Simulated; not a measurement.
# Mg4Re4La2, a composed functional: a self-consistent calculation at fixed positions

Program: an electronic-structure code (development build), plane waves with its own PAW datasets. The cell is a known structure type with other elements put in, at an estimated volume. It was generated, and needn't be a real material.

## Input

Lengths are in Å, energies in eV and positions fractional. Keys for the starting density, mixing and convergence are left out.

```yaml
crystal:
  lattice:
    - [0.0, 4.11882, 0.0]
    - [4.208882, 0.0, 0.0]
    - [2.104441, 2.05941, -10.452156]
  atoms:
    - { symbol: Mg, position: [0.606, 0.356, 0.288] }
    - { symbol: Mg, position: [0.394, 0.644, 0.712] }
    - { symbol: Re, position: [0.9629, 0.7129, 0.5742] }
    - { symbol: Re, position: [0.0371, 0.2871, 0.4258] }
    - { symbol: Re, position: [0.4619, 0.2119, 0.5762] }
    - { symbol: Re, position: [0.5381, 0.7881, 0.4238] }
    - { symbol: La, position: [0.165, 0.915, 0.17] }
    - { symbol: La, position: [0.835, 0.085, 0.83] }
    - { symbol: Mg, position: [0.716, 0.466, 0.068] }
    - { symbol: Mg, position: [0.284, 0.534, 0.932] }
kpoints:
  mp_grid: { grid: [5, 4, 2], shift: [0.5, 0.0, 0.0] }
magnetization:
  spin_polarized: false
scf:
  occupations: { method: fermi_dirac }
  lower_state_search: "off"
hamiltonian:
  pseudopotentials: { kind: paw }
  xc: { exchange: { pbe: 0.23, rpbe: 0.77 }, correlation: pbe }
basis:
  ecutwfc: 420
```

## Result

- Free energy: -63724.0262 eV per cell, -6372.4026 eV per atom (its zero depends on the PAW datasets)
- Energy extrapolated to zero smearing: -63723.8704 eV per cell
- Valence electrons: 122
- k-points at the start of the run: 22
- Spin: not polarised

Electrons near each atom are the smooth valence density's integral over a sphere (radii in Å: Mg 1.40, Re 1.40, La 1.40). The spheres may overlap, only waves up to 11 Å⁻¹ are summed, and the values aren't ionic charges.

| Atom | Electrons |
|---|---|
| Mg 1 | 9.85 |
| Mg 2 | 9.85 |
| Re 3 | 13.95 |
| Re 4 | 13.95 |
| Re 5 | 13.93 |
| Re 6 | 13.93 |
| La 7 | 8.38 |
| La 8 | 8.38 |
| Mg 9 | 9.37 |
| Mg 10 | 9.37 |

Long-wave Fourier components of the smooth valence density, as its integral over the cell times exp(-iG·r), in electrons:

| h k l | d, Å | Re | Im |
|---|---|---|---|
| 0 0 1 | 10.452 | -28.1 | 0.00 |
| 0 0 2 | 5.226 | 16.1 | 0.00 |
| 0 1 0 | 4.126 | -15.0 | 0.00 |
| 0 1 1 | 4.126 | -15.0 | 0.00 |
| 1 0 0 | 4.041 | -9.84 | 0.00 |
| 1 0 1 | 4.041 | 9.84 | 0.00 |
| 0 1 2 | 3.603 | 1.11 | 0.00 |
| 0 1 -1 | 3.603 | 1.11 | 0.00 |
| 1 0 2 | 3.546 | 5.31 | 0.00 |
| 1 0 -1 | 3.546 | -5.30 | 0.00 |
| 0 0 3 | 3.484 | -1.54 | 0.00 |
| 0 1 3 | 2.966 | -11.0 | 0.00 |
| 0 1 -2 | 2.966 | -11.0 | 0.00 |
| 1 0 3 | 2.934 | -5.56 | 0.00 |

This state isn't known to be the ground state.
